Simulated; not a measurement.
# Ag2TmIn, PBE: a self-consistent calculation at fixed positions

Program: an electronic-structure code (development build), plane waves with its own PAW datasets. The cell is a known structure type with other elements put in, at an estimated volume. It was generated, and needn't be a real material.

## Input

Lengths are in Å, energies in eV and positions fractional. Keys for the starting density, mixing and convergence are left out.

```yaml
crystal:
  lattice:
    - [0.0, 3.513097, 3.513097]
    - [3.513097, 0.0, 3.513097]
    - [3.513097, 3.513097, 0.0]
  atoms:
    - { symbol: Ag, position: [0.25, 0.25, 0.25] }
    - { symbol: Ag, position: [0.75, 0.75, 0.75] }
    - { symbol: Tm, position: [0.5, 0.5, 0.5] }
    - { symbol: In, position: [0.0, 0.0, 0.0] }
kpoints:
  mp_grid: { grid: [5, 5, 5], shift: [0.0, 0.0, 0.0] }
magnetization:
  spin_polarized: false
scf:
  occupations: { method: fermi_dirac, width: 0.0176 }
  lower_state_search: "off"
hamiltonian:
  pseudopotentials: { kind: paw }
  xc: pbe
basis:
  ecutwfc: 420
```

## Result

- Free energy: -33691.3651 eV per cell, -8422.8413 eV per atom (its zero depends on the PAW datasets)
- Energy extrapolated to zero smearing: -33691.3528 eV per cell
- Valence electrons: 74
- k-points at the start of the run: 10
- Spin: not polarised

Electrons near each atom are the smooth valence density's integral over a sphere (radii in Å: Ag 1.40, Tm 1.40, In 1.40). The spheres may overlap, only waves up to 11 Å⁻¹ are summed, and the values aren't ionic charges.

| Atom | Electrons |
|---|---|
| Ag 1 | 18.06 |
| Ag 2 | 18.06 |
| Tm 3 | 20.86 |
| In 4 | 11.43 |

Long-wave Fourier components of the smooth valence density, as the integral over the cell of the density times exp(-iG·r), in electrons:

| h k l | d, Å | Re | Im |
|---|---|---|---|
| 0 0 1 | 4.057 | -8.80 | 0.00 |
| 0 1 0 | 4.057 | -8.80 | 0.00 |
| 1 0 0 | 4.057 | -8.80 | 0.00 |
| 1 1 1 | 4.057 | -8.80 | 0.00 |
| 0 1 1 | 3.513 | -2.28 | 0.00 |
| 1 0 1 | 3.513 | -2.28 | 0.00 |
| 1 1 0 | 3.513 | -2.28 | 0.00 |
| 0 1 -1 | 2.484 | 41.7 | 0.00 |
| 1 0 -1 | 2.484 | 41.7 | 0.00 |
| 1 1 2 | 2.484 | 41.7 | 0.00 |
| 1 2 1 | 2.484 | 41.7 | 0.00 |
| 1 -1 0 | 2.484 | 41.7 | 0.00 |
| 2 1 1 | 2.484 | 41.7 | 0.00 |
| 0 1 2 | 2.119 | -7.22 | 0.00 |

This state isn't known to be the ground state. Spin polarisation was switched off, and a magnetic state may lie much lower.
